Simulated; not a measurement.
# Au4Pb2As4, r2SCAN: a self-consistent calculation at fixed positions

Program: an electronic-structure code (development build), plane waves with its own PAW datasets. The cell is a known structure type with other elements put in, at an estimated volume, with no exact symmetry. It was generated, and needn't be a real material.

## Input

Lengths are in Å, energies in eV and positions fractional. Keys for the starting density, mixing and convergence are left out.

```yaml
crystal:
  lattice:
    - [3.16101443, -0.01352028, -0.02793925]
    - [1.60425907, -5.66093711, -0.05404817]
    - [0.09684574, -0.07907766, -10.99797065]
  atoms:
    - { symbol: Au, position: [0.240945, 0.551933, 0.751778] }
    - { symbol: Au, position: [0.769053, 0.456151, 0.243981] }
    - { symbol: Au, position: [0.99482, 0.003, 0.995821] }
    - { symbol: Au, position: [0.006785, 0.990354, 0.502963] }
    - { symbol: Pb, position: [0.468576, 0.047045, 0.753846] }
    - { symbol: Pb, position: [0.510202, 0.953257, 0.251464] }
    - { symbol: As, position: [0.200223, 0.609924, 0.95348] }
    - { symbol: As, position: [0.779384, 0.414462, 0.458842] }
    - { symbol: As, position: [0.781715, 0.39679, 0.047766] }
    - { symbol: As, position: [0.217613, 0.592801, 0.537837] }
kpoints:
  mp_grid: { grid: [6, 3, 2], shift: [0.5, 0.5, 0.0] }
magnetization:
  spin_polarized: false
scf:
  occupations: { method: fermi_dirac }
  lower_state_search: "off"
hamiltonian:
  pseudopotentials: { kind: paw }
  xc: r2scan
basis:
  ecutwfc: 500
```

## Result

- Free energy: -95949.9172 eV per cell, -9594.9917 eV per atom (its zero depends on the PAW datasets)
- Energy extrapolated to zero smearing: -95949.8592 eV per cell
- Valence electrons: 164
- k-points at the start of the run: 18
- Spin: not polarised

Electrons near each atom are the smooth valence density's integral over a sphere (radii in Å: Au 1.40, Pb 1.40, As 1.40). The spheres may overlap, only waves up to 11 Å⁻¹ are summed, and the values aren't ionic charges.

| Atom | Electrons |
|---|---|
| Au 1 | 18.18 |
| Au 2 | 18.24 |
| Au 3 | 18.17 |
| Au 4 | 18.08 |
| Pb 5 | 12.02 |
| Pb 6 | 12.02 |
| As 7 | 15.04 |
| As 8 | 15.19 |
| As 9 | 15.10 |
| As 10 | 15.33 |

Long-wave Fourier components of the smooth valence density, as its integral over the cell times exp(-iG·r), in electrons:

| h k l | d, Å | Re | Im |
|---|---|---|---|
| 0 0 1 | 10.996 | 0.73 | 0.43 |
| 0 1 0 | 5.654 | -19.6 | 2.40 |
| 0 0 2 | 5.498 | 22.0 | 0.44 |
| 0 1 1 | 5.057 | -9.76 | -0.17 |
| 0 1 -1 | 4.999 | 12.1 | -2.94 |
| 0 1 2 | 3.970 | 2.53 | 2.17 |
| 0 1 -2 | 3.914 | 7.35 | -0.53 |
| 0 0 3 | 3.665 | -4.79 | 1.09 |
| 0 1 3 | 3.096 | -10.5 | 1.74 |
| 0 1 -3 | 3.056 | 18.4 | -3.08 |
| 1 1 0 | 3.050 | 29.3 | -0.69 |
| 1 0 0 | 3.037 | 19.9 | -0.86 |
| 1 1 1 | 2.955 | -34.2 | 1.42 |
| 1 0 1 | 2.938 | 36.2 | 1.63 |

This state isn't known to be the ground state.
